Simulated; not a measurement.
# Cu2H2, r2SCAN: a self-consistent calculation at fixed positions

Program: an electronic-structure code (development build), plane waves with its own PAW datasets. The cell is strained, with displaced atoms. It was generated, and needn't be a real material.

## Input

Lengths are in Å, energies in eV and positions fractional. Keys for the starting density, mixing and convergence are left out.

```yaml
crystal:
  lattice:
    - [1.373099, 2.524021, 0.09567]
    - [-1.537706, 2.619057, 0.090477]
    - [0.008283, 0.171405, 4.572171]
  atoms:
    - { symbol: Cu, position: [0.291687, 0.360723, 0.979005] }
    - { symbol: Cu, position: [0.61362, 0.639858, 0.505022] }
    - { symbol: H, position: [0.339915, 0.346494, 0.378004] }
    - { symbol: H, position: [0.685954, 0.651671, 0.876202] }
kpoints:
  mp_grid: { grid: [7, 7, 4], shift: [0.0, 0.0, 0.0] }
magnetization:
  spin_polarized: false
scf:
  occupations: { method: tetrahedron }
  lower_state_search: "off"
hamiltonian:
  pseudopotentials: { kind: paw }
  xc: r2scan
basis:
  ecutwfc: 500
```

## Result

- Free energy: -13293.6320 eV per cell, -3323.4080 eV per atom (its zero depends on the PAW datasets)
- Valence electrons: 40
- k-points at the start of the run: 99
- Spin: not polarised

Electrons near each atom are the smooth valence density's integral over a sphere (radii in Å: Cu 1.40, H 0.66). The spheres may overlap, only waves up to 11 Å⁻¹ are summed, and the values aren't ionic charges.

| Atom | Electrons |
|---|---|
| Cu 1 | 18.63 |
| Cu 2 | 18.62 |
| H 3 | 0.72 |
| H 4 | 0.74 |

Long-wave Fourier components of the smooth valence density, as the integral over the cell of the density times exp(-iG·r), in electrons:

| h k l | d, Å | Re | Im |
|---|---|---|---|
| 0 0 1 | 4.563 | -0.15 | 2.75 |
| 0 1 0 | 2.601 | -18.1 | 0.03 |
| 1 1 0 | 2.562 | -8.54 | -2.40 |
| 1 0 0 | 2.460 | -13.8 | -4.05 |
| 1 1 1 | 2.308 | -7.30 | 21.2 |
| 0 1 1 | 2.291 | 0.38 | -19.9 |
| 0 0 2 | 2.281 | 24.6 | 3.54 |
| 0 1 -1 | 2.230 | -0.33 | -17.0 |
| 1 0 1 | 2.204 | 6.88 | -19.8 |
| 1 1 -1 | 2.167 | -6.42 | 22.3 |
| 1 0 -1 | 2.129 | 5.37 | -18.0 |
| 1 1 2 | 1.770 | -8.84 | -4.00 |
| 0 1 2 | 1.742 | -10.2 | -1.43 |
| 1 0 2 | 1.709 | -7.12 | -3.30 |

This state isn't known to be the ground state.
